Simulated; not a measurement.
# Se4Tb2Rb2, PBE: a self-consistent calculation at fixed positions

Program: an electronic-structure code (development build), plane waves with its own PAW datasets. The cell is a known structure type with other elements put in, at an estimated volume. It was generated, and needn't be a real material.

## Input

Lengths are in Å, energies in eV and positions fractional. Keys for the starting density, mixing and convergence are left out.

```yaml
crystal:
  lattice:
    - [0.0, 7.47401903, 0.0]
    - [-2.15756583, 1.24566984, 7.87545664]
    - [2.15756583, 1.24566984, 7.87545664]
  atoms:
    - { symbol: Se, position: [0.38309, 0.85073, 0.85073] }
    - { symbol: Se, position: [0.88309, 0.35073, 0.35073] }
    - { symbol: Se, position: [0.11691, 0.64927, 0.64927] }
    - { symbol: Se, position: [0.61691, 0.14927, 0.14927] }
    - { symbol: Tb, position: [0.25, 0.25, 0.25] }
    - { symbol: Tb, position: [0.75, 0.75, 0.75] }
    - { symbol: Rb, position: [0.0, 0.0, 0.0] }
    - { symbol: Rb, position: [0.5, 0.5, 0.5] }
kpoints:
  mp_grid: { grid: [3, 4, 4], shift: [0.0, 0.5, 0.5] }
magnetization:
  spin_polarized: true
scf:
  occupations: { method: cold, width: 0.0292 }
hamiltonian:
  pseudopotentials: { kind: paw }
  xc: pbe
basis:
  ecutwfc: 420
```

## Result

- Free energy: -48312.2653 eV per cell, -6039.0332 eV per atom (its zero depends on the PAW datasets)
- Energy extrapolated to zero smearing: -48312.2653 eV per cell
- Valence electrons: 120
- k-points at the start of the run: 24 (the crystal's symmetry wasn't imposed)
- Spin: collinear
- Total spin moment of the cell: about 0.0 μB

Electrons near each atom are the smooth valence density's integral over a sphere (radii in Å: Se 1.40, Tb 1.40, Rb 1.40). The spheres may overlap, only waves up to 11 Å⁻¹ are summed, and the values aren't ionic charges. The spin moments are the program's own, from other spheres that don't overlap.

| Atom | Electrons | Spin moment, μB |
|---|---|---|
| Se 1 | 15.06 | -0.01 |
| Se 2 | 15.06 | 0.01 |
| Se 3 | 15.06 | -0.01 |
| Se 4 | 15.06 | 0.01 |
| Tb 5 | 16.59 | -5.84 |
| Tb 6 | 16.59 | 5.84 |
| Rb 7 | 7.46 | 0.00 |
| Rb 8 | 7.46 | 0.00 |

Long-wave Fourier components of the smooth valence density, as its integral over the cell times exp(-iG·r), in electrons:

| h k l | d, Å | Re | Im |
|---|---|---|---|
| 0 1 1 | 7.875 | -37.1 | 0.00 |
| 0 2 2 | 3.938 | -3.44 | 0.00 |
| 1 0 1 | 3.691 | -10.8 | 0.00 |
| 1 1 0 | 3.691 | -10.8 | 0.00 |
| 2 0 0 | 3.691 | -10.8 | 0.00 |
| 1 0 -1 | 3.563 | -11.5 | 0.00 |
| 1 -1 0 | 3.563 | -11.5 | 0.00 |
| 2 1 1 | 3.563 | -11.5 | 0.00 |
| 1 1 2 | 3.158 | 74.3 | 0.00 |
| 1 2 1 | 3.158 | 74.3 | 0.00 |
| 2 -1 -1 | 3.158 | 74.3 | 0.00 |
| 1 -2 -1 | 2.931 | 6.43 | 0.00 |
| 1 -1 -2 | 2.931 | 6.43 | 0.00 |
| 2 2 2 | 2.931 | 6.43 | 0.00 |

This state isn't known to be the ground state. An open f shell has many self-consistent states, and a run often ends in a higher one.
